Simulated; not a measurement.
# Al2HgLi4, a composed functional: a self-consistent calculation at fixed positions

Program: an electronic-structure code (development build), plane waves with its own PAW datasets. The cell is a known structure type with other elements put in, at an estimated volume. It was generated, and needn't be a real material.

## Input

Lengths are in Å, energies in eV and positions fractional. Keys for the starting density, mixing and convergence are left out.

```yaml
crystal:
  lattice:
    - [0.0, 4.997133, 0.0]
    - [4.997133, 0.0, 0.0]
    - [2.498566, 2.498566, -4.701227]
  atoms:
    - { symbol: Al, position: [0.75, 0.25, 0.5] }
    - { symbol: Hg, position: [0.0, 0.0, 0.0] }
    - { symbol: Li, position: [0.403, 0.413, 0.724] }
    - { symbol: Li, position: [0.587, 0.127, 0.276] }
    - { symbol: Li, position: [0.873, 0.863, 0.724] }
    - { symbol: Li, position: [0.137, 0.597, 0.276] }
    - { symbol: Al, position: [0.5, 0.5, 0.0] }
kpoints:
  mp_grid: { grid: [4, 4, 4], shift: [0.0, 0.0, 0.0] }
magnetization:
  spin_polarized: false
scf:
  occupations: { method: gaussian, width: 0.0201 }
  lower_state_search: "off"
hamiltonian:
  pseudopotentials: { kind: paw }
  xc: { exchange: pbe, correlation: lyp }
basis:
  ecutwfc: 420
```

## Result

- Free energy: -15687.0121 eV per cell, -2241.0017 eV per atom (its zero depends on the PAW datasets)
- Energy extrapolated to zero smearing: -15687.0114 eV per cell
- Valence electrons: 38
- k-points at the start of the run: 14
- Spin: not polarised

Electrons near each atom are the smooth valence density's integral over a sphere (radii in Å: Al 1.40, Hg 1.40, Li 1.40). The spheres may overlap, only waves up to 11 Å⁻¹ are summed, and the values aren't ionic charges.

| Atom | Electrons |
|---|---|
| Al 1 | 2.18 |
| Hg 2 | 18.74 |
| Li 3 | 3.32 |
| Li 4 | 3.32 |
| Li 5 | 3.32 |
| Li 6 | 3.32 |
| Al 7 | 2.19 |

Long-wave Fourier components of the smooth valence density, as its integral over the cell times exp(-iG·r), in electrons:

| h k l | d, Å | Re | Im |
|---|---|---|---|
| 0 0 1 | 4.701 | 14.9 | 0.00 |
| 0 1 1 | 4.413 | 13.7 | 1.36 |
| 1 0 1 | 4.413 | 13.7 | -1.36 |
| 0 1 0 | 4.413 | 13.7 | -1.36 |
| 1 0 0 | 4.413 | 13.7 | 1.36 |
| 1 1 1 | 3.534 | 14.4 | 0.00 |
| 1 -1 0 | 3.534 | 14.4 | 0.00 |
| 1 1 2 | 2.825 | 12.5 | -6.84 |
| 1 -1 1 | 2.825 | 12.5 | 6.84 |
| 1 -1 -1 | 2.825 | 12.5 | -6.84 |
| 1 1 0 | 2.825 | 12.5 | 6.84 |
| 0 1 2 | 2.655 | 11.7 | -0.41 |
| 0 1 -1 | 2.655 | 11.7 | 0.41 |
| 1 0 2 | 2.655 | 11.7 | 0.41 |

This state isn't known to be the ground state.
